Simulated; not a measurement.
# S6, PBE: a self-consistent calculation at fixed positions

Program: an electronic-structure code (development build), plane waves with its own PAW datasets. The cell is a known structure type with other elements put in, at an estimated volume. It was generated, and needn't be a real material.

## Input

Lengths are in Å, energies in eV and positions fractional. Keys for the starting density, mixing and convergence are left out.

```yaml
crystal:
  lattice:
    - [5.332168, 3.078531, 1.385678]
    - [-5.332168, 3.078531, 1.385678]
    - [0.0, -6.157053, 1.385678]
  atoms:
    - { symbol: S, position: [0.28066, 0.16251, 0.91818] }
    - { symbol: S, position: [0.91818, 0.28066, 0.16251] }
    - { symbol: S, position: [0.16251, 0.91818, 0.28066] }
    - { symbol: S, position: [0.71934, 0.83749, 0.08182] }
    - { symbol: S, position: [0.08182, 0.71934, 0.83749] }
    - { symbol: S, position: [0.83749, 0.08182, 0.71934] }
kpoints:
  mp_grid: { grid: [5, 5, 5], shift: [0.5, 0.5, 0.5] }
magnetization:
  spin_polarized: false
scf:
  occupations: { method: fermi_dirac }
  lower_state_search: "off"
hamiltonian:
  pseudopotentials: { kind: paw }
  xc: pbe
basis:
  ecutwfc: 420
```

## Result

- Free energy: -5411.1393 eV per cell, -901.8565 eV per atom (its zero depends on the PAW datasets)
- Energy extrapolated to zero smearing: -5411.1391 eV per cell
- Valence electrons: 36
- k-points at the start of the run: 23
- Spin: not polarised

Electrons near each atom are the smooth valence density's integral over a sphere (radii in Å: S 1.32). The spheres may overlap, only waves up to 11 Å⁻¹ are summed, and the values aren't ionic charges.

| Atom | Electrons |
|---|---|
| S 1 | 5.21 |
| S 2 | 5.21 |
| S 3 | 5.21 |
| S 4 | 5.21 |
| S 5 | 5.21 |
| S 6 | 5.21 |

Long-wave Fourier components of the smooth valence density, as its integral over the cell times exp(-iG·r), in electrons:

| h k l | d, Å | Re | Im |
|---|---|---|---|
| 0 1 -1 | 5.332 | 1.17 | 0.00 |
| 1 0 -1 | 5.332 | 1.17 | 0.00 |
| 1 -1 0 | 5.332 | 1.17 | 0.00 |
| 0 0 1 | 3.791 | 8.17 | 0.00 |
| 0 1 0 | 3.791 | 8.17 | 0.00 |
| 1 0 0 | 3.791 | 8.17 | 0.00 |
| 1 1 -1 | 3.090 | 1.35 | 0.00 |
| 1 -1 1 | 3.090 | 1.35 | 0.00 |
| 1 -1 -1 | 3.090 | 1.35 | 0.00 |
| 1 1 -2 | 3.079 | -5.54 | 0.00 |
| 1 -2 1 | 3.079 | -5.54 | 0.00 |
| 2 -1 -1 | 3.079 | -5.54 | 0.00 |
| 0 1 -2 | 2.673 | -0.47 | 0.00 |
| 1 0 -2 | 2.673 | -10.3 | 0.00 |

This state isn't known to be the ground state.
